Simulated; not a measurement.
# O, PBE: a self-consistent calculation at fixed positions

Program: an electronic-structure code (development build), plane waves with its own PAW datasets. The system is an isolated atom, molecule or cluster in a periodic box.

## Input

Lengths are in Å, energies in eV and positions fractional. Keys for the starting density, mixing and convergence are left out.

```yaml
crystal:
  lattice:
    - [7.456744, 0.0, 0.0]
    - [0.0, 8.153269, 0.0]
    - [0.0, 0.0, 5.263925]
  atoms:
    - { symbol: O, position: [0.95234, 0.491043, 0.138516] }
kpoints:
  mp_grid: { grid: [1, 1, 1], shift: [0.0, 0.0, 0.0] }
magnetization:
  spin_polarized: false
scf:
  occupations: { method: fermi_dirac }
  lower_state_search: "off"
hamiltonian:
  pseudopotentials: { kind: paw }
  xc: pbe
basis:
  ecutwfc: 420
```

## Result

- Free energy: -560.3257 eV per cell, -560.3257 eV per atom (its zero depends on the PAW datasets)
- Energy extrapolated to zero smearing: -560.1347 eV per cell
- Valence electrons: 6
- k-points at the start of the run: 1
- Spin: not polarised

Electrons near each atom are the smooth valence density's integral over a sphere (radii in Å: O 0.95). The spheres may overlap, only waves up to 11 Å⁻¹ are summed, and the values aren't ionic charges.

| Atom | Electrons |
|---|---|
| O 1 | 5.00 |

Long-wave Fourier components of the smooth valence density, as its integral over the cell times exp(-iG·r), in electrons:

| h k l | d, Å | Re | Im |
|---|---|---|---|
| 0 1 0 | 8.153 | -5.68 | -0.32 |
| 1 0 0 | 7.457 | 5.38 | 1.66 |
| 1 1 0 | 5.503 | -5.01 | -1.86 |
| 1 -1 0 | 5.503 | -5.19 | -1.29 |
| 0 0 1 | 5.264 | 3.42 | -4.05 |
| 0 1 1 | 4.422 | -3.46 | 3.66 |
| 0 1 -1 | 4.422 | -3.03 | -4.03 |
| 1 0 1 | 4.300 | 4.20 | -2.70 |
| 1 0 -1 | 4.300 | 1.95 | 4.59 |
| 0 2 0 | 4.077 | 4.86 | 0.55 |
| 1 1 1 | 3.804 | -4.14 | 2.34 |
| 1 1 -1 | 3.804 | -1.61 | -4.47 |
| 1 -1 1 | 3.804 | -3.85 | 2.79 |
| 1 -1 -1 | 3.804 | -2.10 | -4.27 |

This state isn't known to be the ground state.
